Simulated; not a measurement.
# In8Ni2La2, PBE: a self-consistent calculation at fixed positions

Program: an electronic-structure code (development build), plane waves with its own PAW datasets. The cell is a slab in vacuum. It was generated, and needn't be a real material.

## Input

Lengths are in Å, energies in eV and positions fractional. Keys for the starting density, mixing and convergence are left out.

```yaml
crystal:
  lattice:
    - [10.936224, 0.0, 0.0]
    - [2.985359, -8.132897, 0.0]
    - [0.0, 0.0, 19.21254015]
  atoms:
    - { symbol: In, position: [0.037488, 0.026116, 0.46166186] }
    - { symbol: In, position: [0.124041, 0.616117, 0.53519077] }
    - { symbol: Ni, position: [0.617605, 0.38068, 0.55758063] }
    - { symbol: Ni, position: [0.68363, 0.866591, 0.53115902] }
    - { symbol: In, position: [0.517193, 0.127477, 0.50038514] }
    - { symbol: In, position: [0.682606, 0.568383, 0.45475544] }
    - { symbol: In, position: [0.79967, 0.095959, 0.5414318] }
    - { symbol: In, position: [0.425941, 0.476804, 0.45124644] }
    - { symbol: La, position: [0.941843, 0.369187, 0.54807308] }
    - { symbol: La, position: [0.374761, 0.851, 0.5155556] }
    - { symbol: In, position: [0.220357, 0.300529, 0.45286081] }
    - { symbol: In, position: [0.891094, 0.757361, 0.44241938] }
kpoints:
  mp_grid: { grid: [2, 3, 1], shift: [0.5, 0.0, 0.0] }
magnetization:
  spin_polarized: false
scf:
  occupations: { method: gaussian, width: 0.1051 }
  lower_state_search: "off"
hamiltonian:
  pseudopotentials: { kind: paw }
  xc: pbe
efield:
  axis: 3
  dipole_correction: true
basis:
  ecutwfc: 420
```

## Result

- Free energy: -68956.0059 eV per cell, -5746.3338 eV per atom (its zero depends on the PAW datasets)
- Energy extrapolated to zero smearing: -68955.9718 eV per cell
- Valence electrons: 162
- k-points at the start of the run: 3
- Spin: not polarised

Electrons near each atom are the smooth valence density's integral over a sphere (radii in Å: In 1.40, Ni 1.38, La 1.40). The spheres may overlap, only waves up to 11 Å⁻¹ are summed, and the values aren't ionic charges.

| Atom | Electrons |
|---|---|
| In 1 | 11.38 |
| In 2 | 11.36 |
| Ni 3 | 17.21 |
| Ni 4 | 17.34 |
| In 5 | 11.47 |
| In 6 | 11.36 |
| In 7 | 11.48 |
| In 8 | 11.38 |
| La 9 | 8.17 |
| La 10 | 8.10 |
| In 11 | 11.35 |
| In 12 | 11.34 |

Long-wave Fourier components of the smooth valence density, as its integral over the cell times exp(-iG·r), in electrons:

| h k l | d, Å | Re | Im |
|---|---|---|---|
| 0 0 1 | 19.212 | -154 | 1.29 |
| 1 0 0 | 10.266 | -9.88 | 27.4 |
| 0 0 2 | 9.606 | 131 | -2.81 |
| 1 0 1 | 9.055 | 1.21 | -29.1 |
| 1 0 -1 | 9.055 | 18.7 | -22.5 |
| 0 1 0 | 8.133 | -6.75 | -3.78 |
| 1 1 0 | 7.820 | 2.00 | 18.0 |
| 0 1 1 | 7.489 | 9.35 | 5.00 |
| 0 1 -1 | 7.489 | 0.99 | 1.53 |
| 1 1 1 | 7.243 | -2.24 | -12.6 |
| 1 1 -1 | 7.243 | -0.21 | -21.9 |
| 1 0 2 | 7.014 | 6.20 | 27.4 |
| 1 0 -2 | 7.014 | -26.2 | 15.1 |
| 0 0 3 | 6.404 | -98.8 | 4.61 |

This state isn't known to be the ground state.
